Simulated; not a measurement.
# P2O7Cu2, a composed functional: a self-consistent calculation at fixed positions

Program: an electronic-structure code (development build), plane waves with its own PAW datasets. The cell is strained, with displaced atoms. It was generated, and needn't be a real material.

## Input

Lengths are in Å, energies in eV and positions fractional. Keys for the starting density, mixing and convergence are left out.

```yaml
crystal:
  lattice:
    - [3.406489, 4.107255, -0.019608]
    - [3.442655, -4.13767, -0.033469]
    - [1.516934, -0.013981, -4.314239]
  atoms:
    - { symbol: P, position: [0.186797, 0.202041, 0.105719] }
    - { symbol: P, position: [0.801096, 0.799303, 0.900554] }
    - { symbol: O, position: [0.009136, 0.996335, 0.98866] }
    - { symbol: O, position: [0.357353, 0.051917, 0.274228] }
    - { symbol: O, position: [0.964458, 0.647343, 0.727657] }
    - { symbol: O, position: [0.655645, 0.962192, 0.735937] }
    - { symbol: O, position: [0.047796, 0.347679, 0.270049] }
    - { symbol: O, position: [0.375706, 0.363566, 0.795131] }
    - { symbol: O, position: [0.613763, 0.630194, 0.202798] }
    - { symbol: Cu, position: [0.316269, 0.690139, 0.494307] }
    - { symbol: Cu, position: [0.691767, 0.323186, 0.49305] }
kpoints:
  mp_grid: { grid: [4, 4, 4], shift: [0.0, 0.5, 0.0] }
magnetization:
  spin_polarized: false
scf:
  occupations: { method: fermi_dirac, width: 0.0196 }
  lower_state_search: "off"
hamiltonian:
  pseudopotentials: { kind: paw }
  xc:
    exchange: { pbe: { weight: 1.0, kappa: 1.16, mu: 0.2696 } }
    correlation: pbesol
basis:
  ecutwfc: 420
```

## Result

- Free energy: -18866.2732 eV per cell, -1715.1157 eV per atom (its zero depends on the PAW datasets)
- Energy extrapolated to zero smearing: -18866.2681 eV per cell
- Valence electrons: 90
- k-points at the start of the run: 32
- Spin: not polarised

Electrons near each atom are the smooth valence density's integral over a sphere (radii in Å: P 1.39, O 0.95, Cu 1.40). The spheres may overlap, only waves up to 11 Å⁻¹ are summed, and the values aren't ionic charges.

| Atom | Electrons |
|---|---|
| P 1 | 10.40 |
| P 2 | 10.28 |
| O 3 | 6.11 |
| O 4 | 5.90 |
| O 5 | 5.93 |
| O 6 | 5.98 |
| O 7 | 6.07 |
| O 8 | 5.94 |
| O 9 | 5.97 |
| Cu 10 | 18.78 |
| Cu 11 | 18.68 |

Long-wave Fourier components of the smooth valence density, as its integral over the cell times exp(-iG·r), in electrons:

| h k l | d, Å | Re | Im |
|---|---|---|---|
| 0 1 0 | 5.095 | -9.59 | -0.04 |
| 1 0 0 | 5.059 | -9.20 | -0.33 |
| 0 0 1 | 4.302 | -22.7 | -0.92 |
| 1 -1 0 | 4.122 | -9.01 | -0.26 |
| 0 1 1 | 3.837 | 10.1 | 0.78 |
| 1 0 1 | 3.812 | 9.00 | 1.04 |
| 1 1 0 | 3.222 | 16.6 | -1.45 |
| 1 1 1 | 3.140 | -46.4 | 1.05 |
| 1 -1 -1 | 2.981 | 29.3 | -0.17 |
| 1 -1 1 | 2.972 | 30.7 | 1.06 |
| 0 1 -1 | 2.921 | 19.6 | -1.21 |
| 1 0 -1 | 2.919 | 18.8 | -1.44 |
| 0 2 0 | 2.547 | -12.1 | 1.06 |
| 1 -2 0 | 2.534 | 19.9 | 1.41 |

This state isn't known to be the ground state.
